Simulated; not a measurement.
# Si2Ni2Ce, PBEsol: a self-consistent calculation at fixed positions

Program: an electronic-structure code (development build), plane waves with its own PAW datasets. The cell is strained, with displaced atoms. It was generated, and needn't be a real material.

## Input

Lengths are in Å, energies in eV and positions fractional. Keys for the starting density, mixing and convergence are left out.

```yaml
crystal:
  lattice:
    - [0.004012, 4.147517, 0.081565]
    - [4.07042, 0.004012, -0.014583]
    - [2.054527, 1.978938, -4.788135]
  atoms:
    - { symbol: Si, position: [0.428697, 0.388362, 0.251162] }
    - { symbol: Si, position: [0.607777, 0.64716, 0.729682] }
    - { symbol: Ni, position: [0.729968, 0.24616, 0.500786] }
    - { symbol: Ni, position: [0.202503, 0.729317, 0.516268] }
    - { symbol: Ce, position: [0.979249, 0.998452, 0.991635] }
kpoints:
  mp_grid: { grid: [5, 5, 4], shift: [0.0, 0.0, 0.0] }
magnetization:
  spin_polarized: false
scf:
  occupations: { method: fermi_dirac, width: 0.0193 }
  lower_state_search: "off"
hamiltonian:
  pseudopotentials: { kind: paw }
  xc: pbesol
basis:
  ecutwfc: 420
```

## Result

- Free energy: -19341.2345 eV per cell, -3868.2469 eV per atom (its zero depends on the PAW datasets)
- Energy extrapolated to zero smearing: -19341.2323 eV per cell
- Valence electrons: 56
- k-points at the start of the run: 51
- Spin: not polarised

Electrons near each atom are the smooth valence density's integral over a sphere (radii in Å: Si 1.40, Ni 1.38, Ce 1.40). The spheres may overlap, only waves up to 11 Å⁻¹ are summed, and the values aren't ionic charges.

| Atom | Electrons |
|---|---|
| Si 1 | 3.68 |
| Si 2 | 3.66 |
| Ni 3 | 17.97 |
| Ni 4 | 17.84 |
| Ce 5 | 9.35 |

Long-wave Fourier components of the smooth valence density, as its integral over the cell times exp(-iG·r), in electrons:

| h k l | d, Å | Re | Im |
|---|---|---|---|
| 0 0 1 | 4.819 | -24.3 | 2.12 |
| 1 0 0 | 3.864 | 5.82 | 1.80 |
| 0 1 1 | 3.759 | 3.97 | 0.54 |
| 1 0 1 | 3.754 | 3.39 | 1.08 |
| 0 1 0 | 3.740 | 2.24 | 0.22 |
| 1 1 1 | 2.907 | -20.0 | -5.82 |
| 1 -1 0 | 2.901 | -20.5 | -3.13 |
| 1 0 -1 | 2.590 | 0.80 | -0.77 |
| 0 1 2 | 2.531 | 5.16 | 0.32 |
| 1 -1 -1 | 2.522 | 27.6 | 4.83 |
| 1 1 0 | 2.515 | 26.7 | 7.39 |
| 0 1 -1 | 2.513 | 6.44 | 0.05 |
| 1 0 2 | 2.492 | 3.63 | 0.67 |
| 1 1 2 | 2.465 | 26.5 | 5.22 |

This state isn't known to be the ground state.
